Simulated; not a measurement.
# SrSb2O6, PBE: a self-consistent calculation at fixed positions

Program: an electronic-structure code (development build), plane waves with its own PAW datasets. The cell is strained, with displaced atoms. It was generated, and needn't be a real material.

## Input

Lengths are in Å, energies in eV and positions fractional. Keys for the starting density, mixing and convergence are left out.

```yaml
crystal:
  lattice:
    - [2.565202, 4.455971, 0.093868]
    - [-2.597114, 4.474395, -0.086016]
    - [0.183073, 0.004614, 5.254695]
  atoms:
    - { symbol: Sr, position: [0.011396, 0.010056, 0.026752] }
    - { symbol: Sb, position: [0.354181, 0.301996, 0.483127] }
    - { symbol: Sb, position: [0.724796, 0.637355, 0.468567] }
    - { symbol: O, position: [0.372038, 0.625846, 0.315035] }
    - { symbol: O, position: [0.036768, 0.371396, 0.303239] }
    - { symbol: O, position: [0.632953, 0.003924, 0.29535] }
    - { symbol: O, position: [0.951778, 0.654469, 0.704323] }
    - { symbol: O, position: [0.646101, 0.379028, 0.680045] }
    - { symbol: O, position: [0.393416, 0.977405, 0.682366] }
kpoints:
  mp_grid: { grid: [4, 4, 4], shift: [0.0, 0.0, 0.0] }
magnetization:
  spin_polarized: false
scf:
  occupations: { method: fermi_dirac }
  lower_state_search: "off"
hamiltonian:
  pseudopotentials: { kind: paw }
  xc: pbe
basis:
  ecutwfc: 420
```

## Result

- Free energy: -19914.3425 eV per cell, -2212.7047 eV per atom (its zero depends on the PAW datasets)
- Energy extrapolated to zero smearing: -19914.3425 eV per cell
- Valence electrons: 76
- k-points at the start of the run: 36
- Spin: not polarised

Electrons near each atom are the smooth valence density's integral over a sphere (radii in Å: Sr 1.40, Sb 1.40, O 0.95). The spheres may overlap, only waves up to 11 Å⁻¹ are summed, and the values aren't ionic charges.

| Atom | Electrons |
|---|---|
| Sr 1 | 8.07 |
| Sb 2 | 14.80 |
| Sb 3 | 15.19 |
| O 4 | 5.79 |
| O 5 | 6.16 |
| O 6 | 6.01 |
| O 7 | 5.86 |
| O 8 | 5.78 |
| O 9 | 5.81 |

Long-wave Fourier components of the smooth valence density, as its integral over the cell times exp(-iG·r), in electrons:

| h k l | d, Å | Re | Im |
|---|---|---|---|
| 0 0 1 | 5.245 | -28.2 | -4.87 |
| 0 1 0 | 4.477 | -7.85 | -1.15 |
| 1 1 0 | 4.465 | -11.9 | -0.30 |
| 1 0 0 | 4.449 | -6.40 | 3.10 |
| 0 1 -1 | 3.510 | 17.4 | 0.53 |
| 1 0 1 | 3.500 | 13.0 | -2.08 |
| 1 1 1 | 3.404 | 18.7 | 0.18 |
| 1 1 -1 | 3.396 | 15.8 | -1.63 |
| 0 1 1 | 3.310 | 14.1 | 2.17 |
| 1 0 -1 | 3.295 | 16.3 | -2.21 |
| 0 0 2 | 2.623 | 0.36 | 2.65 |
| 1 2 0 | 2.586 | 8.22 | 1.66 |
| 1 -1 0 | 2.576 | 7.53 | -5.90 |
| 2 1 0 | 2.570 | 5.44 | -4.65 |

This state isn't known to be the ground state.
